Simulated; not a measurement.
# Si7Sr4, a composed functional: a self-consistent calculation at fixed positions

Program: an electronic-structure code (development build), plane waves with its own PAW datasets. The cell is a crystal's, with a point defect. It was generated, and needn't be a real material.

## Input

Lengths are in Å, energies in eV and positions fractional. Keys for the starting density, mixing and convergence are left out.

```yaml
crystal:
  lattice:
    - [6.617153, 0.270289, 0.036334]
    - [0.270289, 6.72985, 0.015576]
    - [0.036334, 0.015576, 6.731895]
  atoms:
    - { symbol: Si, position: [0.826816, 0.823428, 0.845189] }
    - { symbol: Si, position: [0.956869, 0.055407, 0.55895] }
    - { symbol: Si, position: [0.671956, 0.13534, 0.346052] }
    - { symbol: Si, position: [0.579333, 0.938488, 0.052251] }
    - { symbol: Si, position: [0.430266, 0.425174, 0.422898] }
    - { symbol: Si, position: [0.195424, 0.308733, 0.706736] }
    - { symbol: Si, position: [0.04336, 0.600535, 0.90452] }
    - { symbol: Sr, position: [0.145465, 0.15591, 0.146272] }
    - { symbol: Sr, position: [0.630975, 0.348007, 0.860324] }
    - { symbol: Sr, position: [0.357364, 0.893984, 0.629911] }
    - { symbol: Sr, position: [0.874924, 0.57825, 0.382519] }
kpoints:
  mp_grid: { grid: [3, 3, 3], shift: [0.5, 0.0, 0.0] }
magnetization:
  spin_polarized: false
scf:
  occupations: { method: fermi_dirac, width: 0.0255 }
  lower_state_search: "off"
hamiltonian:
  pseudopotentials: { kind: paw }
  xc: { exchange: { slater: 0.53, b88: 0.47 }, correlation: pbesol }
basis:
  ecutwfc: 420
```

## Result

- Free energy: -18250.7504 eV per cell, -1659.1591 eV per atom (its zero depends on the PAW datasets)
- Energy extrapolated to zero smearing: -18250.7440 eV per cell
- Valence electrons: 68
- k-points at the start of the run: 14
- Spin: not polarised

Electrons near each atom are the smooth valence density's integral over a sphere (radii in Å: Si 1.40, Sr 1.40). The spheres may overlap, only waves up to 11 Å⁻¹ are summed, and the values aren't ionic charges.

| Atom | Electrons |
|---|---|
| Si 1 | 3.62 |
| Si 2 | 3.27 |
| Si 3 | 3.27 |
| Si 4 | 3.30 |
| Si 5 | 3.10 |
| Si 6 | 3.20 |
| Si 7 | 3.44 |
| Sr 8 | 8.04 |
| Sr 9 | 8.04 |
| Sr 10 | 8.09 |
| Sr 11 | 8.00 |

Long-wave Fourier components of the smooth valence density, as its integral over the cell times exp(-iG·r), in electrons:

| h k l | d, Å | Re | Im |
|---|---|---|---|
| 0 0 1 | 6.732 | -2.42 | 3.72 |
| 0 1 0 | 6.713 | 1.88 | -6.52 |
| 1 0 0 | 6.601 | 1.49 | 1.60 |
| 1 1 0 | 4.909 | -5.23 | -6.32 |
| 0 1 1 | 4.763 | -2.22 | -4.95 |
| 0 1 -1 | 4.744 | 3.79 | -6.41 |
| 1 0 1 | 4.738 | 0.84 | -5.33 |
| 1 0 -1 | 4.688 | -1.55 | 8.24 |
| 1 -1 0 | 4.527 | -0.79 | -9.82 |
| 1 1 1 | 3.987 | -1.25 | 9.27 |
| 1 1 -1 | 3.946 | 2.43 | -4.00 |
| 1 -1 1 | 3.765 | 5.64 | -4.22 |
| 1 -1 -1 | 3.749 | 2.08 | 6.11 |
| 0 0 2 | 3.366 | -0.80 | 2.63 |

This state isn't known to be the ground state.
